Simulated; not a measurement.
# Ag2Pd2O2, r2SCAN: a self-consistent calculation at fixed positions

Program: an electronic-structure code (development build), plane waves with its own PAW datasets. The cell is a known structure type with other elements put in, at an estimated volume. It was generated, and needn't be a real material.

## Input

Lengths are in Å, energies in eV and positions fractional. Keys for the starting density, mixing and convergence are left out.

```yaml
crystal:
  lattice:
    - [3.192543, 0.0, 0.0]
    - [0.0, 3.192543, 0.0]
    - [0.0, 0.0, 7.528388]
  atoms:
    - { symbol: Ag, position: [0.0, 0.5, 0.68] }
    - { symbol: Ag, position: [0.5, 0.0, 0.32] }
    - { symbol: Pd, position: [0.0, 0.5, 0.125] }
    - { symbol: Pd, position: [0.5, 0.0, 0.875] }
    - { symbol: O, position: [0.0, 0.0, 0.0] }
    - { symbol: O, position: [0.5, 0.5, 0.0] }
kpoints:
  mp_grid: { grid: [6, 6, 3], shift: [0.0, 0.0, 0.0] }
magnetization:
  spin_polarized: false
scf:
  occupations: { method: fermi_dirac }
  lower_state_search: "off"
hamiltonian:
  pseudopotentials: { kind: paw }
  xc: r2scan
basis:
  ecutwfc: 500
```

## Result

- Free energy: -30303.7150 eV per cell, -5050.6192 eV per atom (its zero depends on the PAW datasets)
- Energy extrapolated to zero smearing: -30303.6344 eV per cell
- Valence electrons: 86
- k-points at the start of the run: 20
- Spin: not polarised

Electrons near each atom are the smooth valence density's integral over a sphere (radii in Å: Ag 1.40, Pd 1.40, O 0.95). The spheres may overlap, only waves up to 11 Å⁻¹ are summed, and the values aren't ionic charges.

| Atom | Electrons |
|---|---|
| Ag 1 | 18.09 |
| Ag 2 | 18.09 |
| Pd 3 | 18.82 |
| Pd 4 | 18.82 |
| O 5 | 6.10 |
| O 6 | 6.10 |

Long-wave Fourier components of the smooth valence density, as its integral over the cell times exp(-iG·r), in electrons:

| h k l | d, Å | Re | Im |
|---|---|---|---|
| 0 0 1 | 7.528 | 19.8 | 0.00 |
| 0 0 2 | 3.764 | -8.87 | 0.00 |
| 0 1 1 | 2.939 | 0.00 | -6.36 |
| 0 1 -1 | 2.939 | 0.00 | 6.36 |
| 1 0 1 | 2.939 | 0.00 | 6.36 |
| 1 0 -1 | 2.939 | 0.00 | -6.36 |
| 0 0 3 | 2.510 | 15.0 | 0.00 |
| 0 1 2 | 2.435 | 0.00 | 35.3 |
| 0 1 -2 | 2.435 | 0.00 | -35.3 |
| 1 0 2 | 2.435 | 0.00 | -35.3 |
| 1 0 -2 | 2.435 | 0.00 | 35.3 |
| 1 1 0 | 2.257 | -30.0 | 0.00 |
| 1 -1 0 | 2.257 | -30.0 | 0.00 |
| 1 1 1 | 2.162 | 2.85 | 0.00 |

This state isn't known to be the ground state.
